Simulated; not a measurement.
# O8La4AuLi, r2SCAN: a self-consistent calculation at fixed positions

Program: an electronic-structure code (development build), plane waves with its own PAW datasets. The cell matches entry 1510248 of the Crystallography Open Database, at 1.006 times its volume per atom.

## Input

Lengths are in Å, energies in eV and positions fractional. Keys for the starting density, mixing and convergence are left out.

```yaml
crystal:
  lattice:
    - [-5.779343, 0.0, 0.0]
    - [0.0, -5.773231, 0.0]
    - [0.0, 2.886615, 6.245215]
  atoms:
    - { symbol: O, position: [0.747, 0.7532, 0.0] }
    - { symbol: O, position: [0.253, 0.2468, 0.0] }
    - { symbol: O, position: [0.747, 0.2468, 0.0] }
    - { symbol: O, position: [0.253, 0.7532, 0.0] }
    - { symbol: La, position: [0.0, 0.14907, 0.29814] }
    - { symbol: La, position: [0.0, 0.85093, 0.70186] }
    - { symbol: La, position: [0.5, 0.35036, 0.70072] }
    - { symbol: La, position: [0.5, 0.64964, 0.29928] }
    - { symbol: Au, position: [0.5, 0.0, 0.0] }
    - { symbol: O, position: [0.7508, 0.0, 0.5] }
    - { symbol: O, position: [0.2492, 0.5, 0.5] }
    - { symbol: O, position: [0.2492, 0.0, 0.5] }
    - { symbol: O, position: [0.7508, 0.5, 0.5] }
    - { symbol: Li, position: [0.0, 0.5, 0.0] }
kpoints:
  mp_grid: { grid: [3, 4, 3], shift: [0.5, 0.5, 0.0] }
magnetization:
  spin_polarized: false
scf:
  occupations: { method: fermi_dirac }
  lower_state_search: "off"
hamiltonian:
  pseudopotentials: { kind: paw }
  xc: r2scan
basis:
  ecutwfc: 500
```

## Result

- Free energy: -42996.9435 eV per cell, -3071.2103 eV per atom (its zero depends on the PAW datasets)
- Energy extrapolated to zero smearing: -42996.9435 eV per cell
- Valence electrons: 114
- k-points at the start of the run: 12
- Spin: not polarised

Electrons near each atom are the smooth valence density's integral over a sphere (radii in Å: O 0.95, La 1.40, Au 1.40, Li 1.40). The spheres may overlap, only waves up to 11 Å⁻¹ are summed, and the values aren't ionic charges.

| Atom | Electrons |
|---|---|
| O 1 | 5.67 |
| O 2 | 5.67 |
| O 3 | 5.67 |
| O 4 | 5.67 |
| La 5 | 8.23 |
| La 6 | 8.23 |
| La 7 | 8.23 |
| La 8 | 8.23 |
| Au 9 | 18.24 |
| O 10 | 5.74 |
| O 11 | 5.74 |
| O 12 | 5.74 |
| O 13 | 5.74 |
| Li 14 | 3.07 |

Long-wave Fourier components of the smooth valence density, as its integral over the cell times exp(-iG·r), in electrons:

| h k l | d, Å | Re | Im |
|---|---|---|---|
| 0 0 1 | 6.245 | 8.88 | 0.00 |
| 1 0 0 | 5.779 | -14.2 | 0.00 |
| 0 1 0 | 5.240 | 14.0 | 0.00 |
| 0 1 -1 | 5.240 | 14.0 | 0.00 |
| 1 0 1 | 4.242 | -12.7 | 0.00 |
| 1 0 -1 | 4.242 | -12.7 | 0.00 |
| 1 1 0 | 3.882 | -2.22 | 0.00 |
| 1 1 -1 | 3.882 | -2.22 | 0.00 |
| 1 -1 0 | 3.882 | -2.22 | 0.00 |
| 1 -1 1 | 3.882 | -2.22 | 0.00 |
| 0 1 1 | 3.377 | 11.0 | 0.00 |
| 0 1 -2 | 3.377 | 11.0 | 0.00 |
| 0 0 2 | 3.123 | 37.2 | 0.00 |
| 1 1 1 | 2.916 | -27.7 | 0.00 |

This state isn't known to be the ground state.
